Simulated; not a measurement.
# Ba2YbReO6, PBE: a self-consistent calculation at fixed positions

Program: an electronic-structure code (development build), plane waves with its own PAW datasets. The cell is disordered. It was generated, and needn't be a real material.

## Input

Lengths are in Å, energies in eV and positions fractional. Keys for the starting density, mixing and convergence are left out.

```yaml
crystal:
  lattice:
    - [6.219472, -0.482608, 0.049437]
    - [-0.030804, 4.91683, -0.201484]
    - [0.030141, 0.090485, 5.142196]
  atoms:
    - { symbol: Ba, position: [0.093185, 0.742701, 0.838912] }
    - { symbol: Ba, position: [0.618352, 0.341658, 0.973057] }
    - { symbol: Yb, position: [0.924209, 0.21636, 0.464758] }
    - { symbol: Re, position: [0.445837, 0.826862, 0.266602] }
    - { symbol: O, position: [0.211005, 0.112536, 0.176435] }
    - { symbol: O, position: [0.58204, 0.490329, 0.461941] }
    - { symbol: O, position: [0.315768, 0.435782, 0.549044] }
    - { symbol: O, position: [0.243304, 0.445565, 0.235773] }
    - { symbol: O, position: [0.469142, 0.174016, 0.532309] }
    - { symbol: O, position: [0.487188, 0.71444, 0.68215] }
kpoints:
  mp_grid: { grid: [3, 4, 4], shift: [0.0, 0.0, 0.5] }
magnetization:
  spin_polarized: false
scf:
  occupations: { method: fermi_dirac }
  lower_state_search: "off"
hamiltonian:
  pseudopotentials: { kind: paw }
  xc: pbe
basis:
  ecutwfc: 420
```

## Result

- Free energy: -39947.4513 eV per cell, -3994.7451 eV per atom (its zero depends on the PAW datasets)
- Energy extrapolated to zero smearing: -39947.2855 eV per cell
- Valence electrons: 95
- k-points at the start of the run: 24
- Spin: not polarised

Electrons near each atom are the smooth valence density's integral over a sphere (radii in Å: Ba 1.40, Yb 1.40, Re 1.40, O 0.95). The spheres may overlap, only waves up to 11 Å⁻¹ are summed, and the values aren't ionic charges.

| Atom | Electrons |
|---|---|
| Ba 1 | 7.51 |
| Ba 2 | 7.56 |
| Yb 3 | 22.11 |
| Re 4 | 13.55 |
| O 5 | 5.61 |
| O 6 | 5.65 |
| O 7 | 5.61 |
| O 8 | 5.60 |
| O 9 | 5.58 |
| O 10 | 5.54 |

Long-wave Fourier components of the smooth valence density, as the integral over the cell of the density times exp(-iG·r), in electrons:

| h k l | d, Å | Re | Im |
|---|---|---|---|
| 1 0 0 | 6.216 | -8.92 | -8.36 |
| 0 0 1 | 5.141 | -26.0 | -13.5 |
| 0 1 0 | 4.902 | -3.81 | -15.5 |
| 1 -1 0 | 4.016 | -3.93 | 18.8 |
| 1 0 1 | 3.982 | -9.83 | -3.18 |
| 1 0 -1 | 3.942 | 3.06 | -8.30 |
| 1 1 0 | 3.702 | 16.0 | -16.8 |
| 0 1 -1 | 3.588 | 7.54 | 23.3 |
| 0 1 1 | 3.509 | -4.12 | 12.3 |
| 1 -1 1 | 3.204 | 9.23 | -19.8 |
| 1 -1 -1 | 3.127 | -10.3 | -21.5 |
| 2 0 0 | 3.108 | 17.2 | 10.9 |
| 1 1 -1 | 3.019 | 3.19 | 6.55 |
| 1 1 1 | 2.989 | -20.1 | 14.3 |

This state isn't known to be the ground state.
